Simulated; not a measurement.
# HoN2, B3LYP5: a self-consistent calculation at fixed positions

Program: an electronic-structure code (development build), plane waves with its own PAW datasets. The cell is a known structure type with other elements put in, at an estimated volume. It was generated, and needn't be a real material.

## Input

Lengths are in Å, energies in eV and positions fractional. Keys for the starting density, mixing and convergence are left out.

```yaml
crystal:
  lattice:
    - [0.0, 2.625114, 2.625114]
    - [2.625114, 0.0, 2.625114]
    - [2.625114, 2.625114, 0.0]
  atoms:
    - { symbol: Ho, position: [0.0, 0.0, 0.0] }
    - { symbol: "N", position: [0.25, 0.25, 0.25] }
    - { symbol: "N", position: [0.75, 0.75, 0.75] }
kpoints:
  mp_grid: { grid: [4, 4, 4], shift: [0, 0, 0] }
magnetization:
  spin_polarized: false
scf:
  occupations: { method: fermi_dirac, width: 0.0109 }
hamiltonian:
  pseudopotentials: { kind: paw }
  xc: b3lyp5
basis:
  ecutwfc: 420
```

## Result

The hybrid ran on the mesh above. Its free energy and density were then corrected to a 6×6×6 mesh, by adding the change that a BLYP run showed between the two meshes.

- Free energy: -12087.5154 eV per cell, -4029.1718 eV per atom (its zero depends on the PAW datasets)
- Valence electrons: 31
- Spin: not polarised

Electrons near each atom are the smooth valence density's integral over a sphere (radii in Å: Ho 1.40, N 1.02). The spheres may overlap, only waves up to 11 Å⁻¹ are summed, and the values aren't ionic charges.

| Atom | Electrons |
|---|---|
| Ho 1 | 19.37 |
| N 2 | 4.70 |
| N 3 | 4.70 |

Long-wave Fourier components of the smooth valence density, as its integral over the cell times exp(-iG·r), in electrons:

| h k l | d, Å | Re | Im |
|---|---|---|---|
| 0 0 1 | 3.031 | 13.6 | 0.00 |
| 0 1 0 | 3.031 | 13.6 | 0.00 |
| 1 0 0 | 3.031 | 13.6 | 0.00 |
| 1 1 1 | 3.031 | 13.6 | 0.00 |
| 0 1 1 | 2.625 | 6.25 | 0.00 |
| 1 0 1 | 2.625 | 6.15 | 0.00 |
| 1 1 0 | 2.625 | 6.25 | 0.00 |
| 0 1 -1 | 1.856 | 12.0 | 0.00 |
| 1 0 -1 | 1.856 | 11.8 | 0.00 |
| 1 1 2 | 1.856 | 12.0 | 0.00 |
| 1 2 1 | 1.856 | 12.0 | 0.00 |
| 1 -1 0 | 1.856 | 12.0 | 0.00 |
| 2 1 1 | 1.856 | 12.0 | 0.00 |
| 0 1 2 | 1.583 | 6.53 | 0.00 |

A later search on this cell and these settings reached a lower state, so the state above isn't the ground state.
